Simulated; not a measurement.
# AgZrLa, r2SCAN: a self-consistent calculation at fixed positions

Program: an electronic-structure code (development build), plane waves with its own PAW datasets. The cell is a known structure type with other elements put in, then strained and with its atoms displaced. It was generated, and needn't be a real material.

## Input

Lengths are in Å, energies in eV and positions fractional. Keys for the starting density, mixing and convergence are left out.

```yaml
crystal:
  lattice:
    - [-0.087545, 3.552218, 3.511796]
    - [3.476525, 0.032792, 3.391458]
    - [3.515668, 3.471023, -0.00635]
  atoms:
    - { symbol: Ag, position: [0.227134, 0.248753, 0.280334] }
    - { symbol: Zr, position: [0.491183, 0.515904, 0.482377] }
    - { symbol: La, position: [0.962877, 0.980347, 0.028984] }
kpoints:
  mp_grid: { grid: [4, 5, 5], shift: [0.5, 0.5, 0.0] }
magnetization:
  spin_polarized: false
scf:
  occupations: { method: methfessel_paxton, width: 0.0105 }
  lower_state_search: "off"
hamiltonian:
  pseudopotentials: { kind: paw }
  xc: r2scan
basis:
  ecutwfc: 500
```

## Result

- Free energy: -18062.1842 eV per cell, -6020.7281 eV per atom (its zero depends on the PAW datasets)
- Energy extrapolated to zero smearing: -18062.1842 eV per cell
- Valence electrons: 42
- k-points at the start of the run: 50
- Spin: not polarised

Electrons near each atom are the smooth valence density's integral over a sphere (radii in Å: Ag 1.40, Zr 1.40, La 1.40). The spheres may overlap, only waves up to 11 Å⁻¹ are summed, and the values aren't ionic charges.

| Atom | Electrons |
|---|---|
| Ag 1 | 18.31 |
| Zr 2 | 9.87 |
| La 3 | 8.27 |

Long-wave Fourier components of the smooth valence density, as its integral over the cell times exp(-iG·r), in electrons:

| h k l | d, Å | Re | Im |
|---|---|---|---|
| 1 0 0 | 4.149 | 0.26 | -14.1 |
| 0 0 1 | 4.021 | -4.68 | -16.6 |
| 1 1 1 | 4.013 | -1.24 | 15.5 |
| 0 1 0 | 3.961 | -1.67 | -13.4 |
| 0 1 1 | 3.538 | -1.81 | 2.34 |
| 1 0 1 | 3.494 | -2.24 | 2.05 |
| 1 1 0 | 3.452 | -2.40 | -0.71 |
| 1 0 -1 | 2.516 | 17.4 | 4.43 |
| 1 -1 0 | 2.502 | 18.0 | 2.49 |
| 2 1 1 | 2.496 | 17.7 | 2.76 |
| 1 1 2 | 2.470 | 17.6 | -1.63 |
| 1 2 1 | 2.428 | 17.3 | 0.28 |
| 0 1 -1 | 2.417 | 16.9 | 1.89 |
| 1 -1 -1 | 2.162 | -4.83 | 8.96 |

This state isn't known to be the ground state.
